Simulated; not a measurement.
# Dy2Ru2As2O2, PBE: a self-consistent calculation at fixed positions

Program: an electronic-structure code (development build), plane waves with its own PAW datasets. The cell matches entry 4329932 of the Crystallography Open Database, at 0.993 times its volume per atom.

## Input

Lengths are in Å, energies in eV and positions fractional. Keys for the starting density, mixing and convergence are left out.

```yaml
crystal:
  lattice:
    - [4.010677, 0.0, 0.0]
    - [0.0, 3.998287, 0.0]
    - [0.0, 0.0, 7.985611]
  atoms:
    - { symbol: Dy, position: [0.25, 0.25, 0.13183] }
    - { symbol: Dy, position: [0.75, 0.75, 0.86817] }
    - { symbol: Ru, position: [0.75, 0.25, 0.5007] }
    - { symbol: Ru, position: [0.25, 0.75, 0.4993] }
    - { symbol: As, position: [0.25, 0.25, 0.6682] }
    - { symbol: As, position: [0.75, 0.75, 0.3318] }
    - { symbol: O, position: [0.75, 0.25, 0.991] }
    - { symbol: O, position: [0.25, 0.75, 0.009] }
kpoints:
  mp_grid: { grid: [5, 5, 3], shift: [0.0, 0.0, 0.5] }
magnetization:
  spin_polarized: false
scf:
  occupations: { method: fermi_dirac }
  lower_state_search: "off"
hamiltonian:
  pseudopotentials: { kind: paw }
  xc: pbe
basis:
  ecutwfc: 420
```

## Result

- Free energy: -43816.7454 eV per cell, -5477.0932 eV per atom (its zero depends on the PAW datasets)
- Energy extrapolated to zero smearing: -43815.9990 eV per cell
- Valence electrons: 114
- k-points at the start of the run: 18
- Spin: not polarised

Electrons near each atom are the smooth valence density's integral over a sphere (radii in Å: Dy 1.40, Ru 1.40, As 1.40, O 0.95). The spheres may overlap, only waves up to 11 Å⁻¹ are summed, and the values aren't ionic charges.

| Atom | Electrons |
|---|---|
| Dy 1 | 18.01 |
| Dy 2 | 18.01 |
| Ru 3 | 15.45 |
| Ru 4 | 15.45 |
| As 5 | 14.55 |
| As 6 | 14.55 |
| O 7 | 5.71 |
| O 8 | 5.71 |

Long-wave Fourier components of the smooth valence density, as its integral over the cell times exp(-iG·r), in electrons:

| h k l | d, Å | Re | Im |
|---|---|---|---|
| 0 0 1 | 7.986 | -6.92 | 0.00 |
| 0 0 2 | 3.993 | 19.4 | 0.00 |
| 1 0 1 | 3.584 | -2.12 | 0.00 |
| 1 0 -1 | 3.584 | 2.12 | 0.00 |
| 0 1 1 | 3.575 | -0.77 | 0.00 |
| 0 1 -1 | 3.575 | 0.77 | 0.00 |
| 1 1 0 | 2.832 | -16.5 | 0.00 |
| 1 -1 0 | 2.832 | 16.5 | 0.00 |
| 1 0 2 | 2.830 | -41.5 | 0.00 |
| 1 0 -2 | 2.830 | 41.5 | 0.00 |
| 0 1 2 | 2.825 | -39.8 | 0.00 |
| 0 1 -2 | 2.825 | 39.8 | 0.00 |
| 1 1 1 | 2.669 | -15.4 | 0.00 |
| 1 1 -1 | 2.669 | -15.4 | 0.00 |

This state isn't known to be the ground state.
